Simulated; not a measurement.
# Cd2Se2, r2SCAN: a self-consistent calculation at fixed positions

Program: an electronic-structure code (development build), plane waves with its own PAW datasets. The cell matches entry 9016056 of the Crystallography Open Database, at 1.044 times its volume per atom.

## Input

Lengths are in Å, energies in eV and positions fractional. Keys for the starting density, mixing and convergence are left out.

```yaml
crystal:
  lattice:
    - [4.36102996, 0.0, 0.0]
    - [-2.18051498, 3.77675947, 0.0]
    - [0.0, 0.0, 7.11114678]
  atoms:
    - { symbol: Cd, position: [0.33333, 0.66667, 0.0] }
    - { symbol: Cd, position: [0.66666, 0.33333, 0.5] }
    - { symbol: Se, position: [0.33333, 0.66667, 0.37679] }
    - { symbol: Se, position: [0.66666, 0.33333, 0.87679] }
kpoints:
  mp_grid: { grid: [5, 5, 3], shift: [0.0, 0.0, 0.0] }
magnetization:
  spin_polarized: false
scf:
  occupations: { method: fermi_dirac }
  lower_state_search: "off"
hamiltonian:
  pseudopotentials: { kind: paw }
  xc: r2scan
basis:
  ecutwfc: 500
```

## Result

- Free energy: -27495.6583 eV per cell, -6873.9146 eV per atom (its zero depends on the PAW datasets)
- Energy extrapolated to zero smearing: -27495.6581 eV per cell
- Valence electrons: 72
- k-points at the start of the run: 10
- Spin: not polarised

Electrons near each atom are the smooth valence density's integral over a sphere (radii in Å: Cd 1.40, Se 1.40). The spheres may overlap, only waves up to 11 Å⁻¹ are summed, and the values aren't ionic charges.

| Atom | Electrons |
|---|---|
| Cd 1 | 18.66 |
| Cd 2 | 18.66 |
| Se 3 | 15.11 |
| Se 4 | 15.11 |

Long-wave Fourier components of the smooth valence density, as its integral over the cell times exp(-iG·r), in electrons:

| h k l | d, Å | Re | Im |
|---|---|---|---|
| 1 0 0 | 3.777 | -27.7 | 0.00 |
| 1 -1 0 | 3.777 | -27.7 | 0.00 |
| 0 1 0 | 3.777 | -27.7 | 0.00 |
| 0 0 2 | 3.556 | 30.2 | 24.1 |
| 1 0 1 | 3.336 | -14.1 | -10.4 |
| 1 0 -1 | 3.336 | 14.1 | -10.4 |
| 1 -1 1 | 3.336 | 14.1 | 10.4 |
| 1 -1 -1 | 3.336 | -14.1 | 10.4 |
| 0 1 1 | 3.336 | 14.1 | 10.4 |
| 0 1 -1 | 3.336 | -14.1 | 10.4 |
| 1 0 2 | 2.589 | -12.3 | -9.77 |
| 1 0 -2 | 2.589 | -12.3 | 9.77 |
| 1 -1 2 | 2.589 | -12.3 | -9.77 |
| 1 -1 -2 | 2.589 | -12.3 | 9.77 |

This state isn't known to be the ground state.
